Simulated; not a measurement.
# Cl8Sn2, a composed functional: a self-consistent calculation at fixed positions

Program: an electronic-structure code (development build), plane waves with its own PAW datasets. The cell is a known structure type with other elements put in, then strained and with its atoms displaced. It was generated, and needn't be a real material.

## Input

Lengths are in Å, energies in eV and positions fractional. Keys for the starting density, mixing and convergence are left out.

```yaml
crystal:
  lattice:
    - [-4.051047, 4.337272, 3.675608]
    - [4.282588, -4.291877, 3.884049]
    - [3.930147, 4.170978, -3.624776]
  atoms:
    - { symbol: Cl, position: [0.411523, 0.800614, 0.577738] }
    - { symbol: Cl, position: [0.796099, 0.781972, 0.479907] }
    - { symbol: Cl, position: [0.777814, 0.773777, 0.932085] }
    - { symbol: Cl, position: [0.755533, 0.322685, 0.049238] }
    - { symbol: Cl, position: [0.702985, 0.23632, 0.491119] }
    - { symbol: Cl, position: [0.175756, 0.590446, 0.856362] }
    - { symbol: Cl, position: [0.253664, 0.158811, 0.061216] }
    - { symbol: Cl, position: [0.251783, 0.274899, 0.539763] }
    - { symbol: Sn, position: [0.113208, 0.833842, 0.256501] }
    - { symbol: Sn, position: [0.822145, 0.129244, 0.760413] }
kpoints:
  mp_grid: { grid: [3, 3, 3], shift: [0.5, 0.0, 0.0] }
magnetization:
  spin_polarized: false
scf:
  occupations: { method: fermi_dirac }
  lower_state_search: "off"
hamiltonian:
  pseudopotentials: { kind: paw }
  xc: { exchange: r2scan, correlation: pbesol }
basis:
  ecutwfc: 500
```

## Result

- Free energy: -20793.7887 eV per cell, -2079.3789 eV per atom (its zero depends on the PAW datasets)
- Energy extrapolated to zero smearing: -20793.7046 eV per cell
- Valence electrons: 84
- k-points at the start of the run: 14
- Spin: not polarised

Electrons near each atom are the smooth valence density's integral over a sphere (radii in Å: Cl 1.28, Sn 1.40). The spheres may overlap, only waves up to 11 Å⁻¹ are summed, and the values aren't ionic charges.

| Atom | Electrons |
|---|---|
| Cl 1 | 6.22 |
| Cl 2 | 6.17 |
| Cl 3 | 6.16 |
| Cl 4 | 6.24 |
| Cl 5 | 6.27 |
| Cl 6 | 6.09 |
| Cl 7 | 6.10 |
| Cl 8 | 6.08 |
| Sn 9 | 11.74 |
| Sn 10 | 12.10 |

Long-wave Fourier components of the smooth valence density, as its integral over the cell times exp(-iG·r), in electrons:

| h k l | d, Å | Re | Im |
|---|---|---|---|
| 1 -1 0 | 5.992 | -4.28 | -0.53 |
| 0 0 1 | 5.817 | -2.22 | 6.17 |
| 0 1 0 | 5.734 | 12.8 | -0.03 |
| 1 0 0 | 5.683 | 12.2 | 5.51 |
| 0 1 -1 | 5.608 | -12.9 | -0.89 |
| 1 0 -1 | 5.388 | 19.1 | 3.79 |
| 1 -1 1 | 4.253 | -24.4 | -8.26 |
| 1 -1 -1 | 4.099 | 23.5 | 0.11 |
| 1 1 -1 | 3.774 | 3.09 | 0.72 |
| 1 -2 1 | 3.433 | -0.23 | -1.82 |
| 1 -2 0 | 3.418 | -3.67 | -4.95 |
| 1 0 1 | 3.399 | -5.10 | -2.58 |
| 2 -1 0 | 3.386 | -7.39 | -8.25 |
| 0 1 1 | 3.369 | 4.82 | -2.47 |

This state isn't known to be the ground state.
